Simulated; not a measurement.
# NiSb, r2SCAN: a self-consistent calculation at fixed positions

Program: an electronic-structure code (development build), plane waves with its own PAW datasets. The cell is a known structure type with other elements put in, at an estimated volume. It was generated, and needn't be a real material.

## Input

Lengths are in Å, energies in eV and positions fractional. Keys for the starting density, mixing and convergence are left out.

```yaml
crystal:
  lattice:
    - [0.0, 2.71263083, 2.71263083]
    - [2.71263083, 0.0, 2.71263083]
    - [2.71263083, 2.71263083, 0.0]
  atoms:
    - { symbol: Ni, position: [0.0, 0.0, 0.0], spin: 1.0 }
    - { symbol: Sb, position: [0.5, 0.5, 0.5], spin: 0.6 }
kpoints:
  mp_grid: { grid: [6, 6, 6], shift: [0.0, 0.0, 0.0] }
magnetization:
  spin_polarized: true
scf:
  occupations: { method: fermi_dirac }
hamiltonian:
  pseudopotentials: { kind: paw }
  xc: r2scan
basis:
  ecutwfc: 500
```

## Result

- Free energy: -12344.1824 eV per cell, -6172.0912 eV per atom (its zero depends on the PAW datasets)
- Valence electrons: 33
- Spin: collinear
- Total spin moment of the cell: about 0.1 μB

Electrons near each atom are the smooth valence density's integral over a sphere (radii in Å: Ni 1.38, Sb 1.40). The spheres may overlap, only waves up to 11 Å⁻¹ are summed, and the values aren't ionic charges. The spin moments are the program's own, from other spheres that don't overlap.

| Atom | Electrons | Spin moment, μB |
|---|---|---|
| Ni 1 | 17.52 | 0.05 |
| Sb 2 | 13.13 | 0.00 |

Long-wave Fourier components of the smooth valence density, as its integral over the cell times exp(-iG·r), in electrons:

| h k l | d, Å | Re | Im |
|---|---|---|---|
| 0 0 1 | 3.132 | 4.75 | 0.00 |
| 0 1 0 | 3.132 | 4.75 | 0.00 |
| 1 0 0 | 3.132 | 4.75 | 0.00 |
| 1 1 1 | 3.132 | 4.75 | 0.00 |
| 0 1 1 | 2.713 | 21.0 | 0.00 |
| 1 0 1 | 2.713 | 21.0 | 0.00 |
| 1 1 0 | 2.713 | 21.0 | 0.00 |
| 0 1 -1 | 1.918 | 15.7 | 0.00 |
| 1 0 -1 | 1.918 | 15.7 | 0.00 |
| 1 1 2 | 1.918 | 15.7 | 0.00 |
| 1 -1 0 | 1.918 | 15.7 | 0.00 |
| 1 2 1 | 1.918 | 15.7 | 0.00 |
| 2 1 1 | 1.918 | 15.7 | 0.00 |
| 0 1 2 | 1.636 | 4.20 | 0.00 |

This state isn't known to be the ground state.
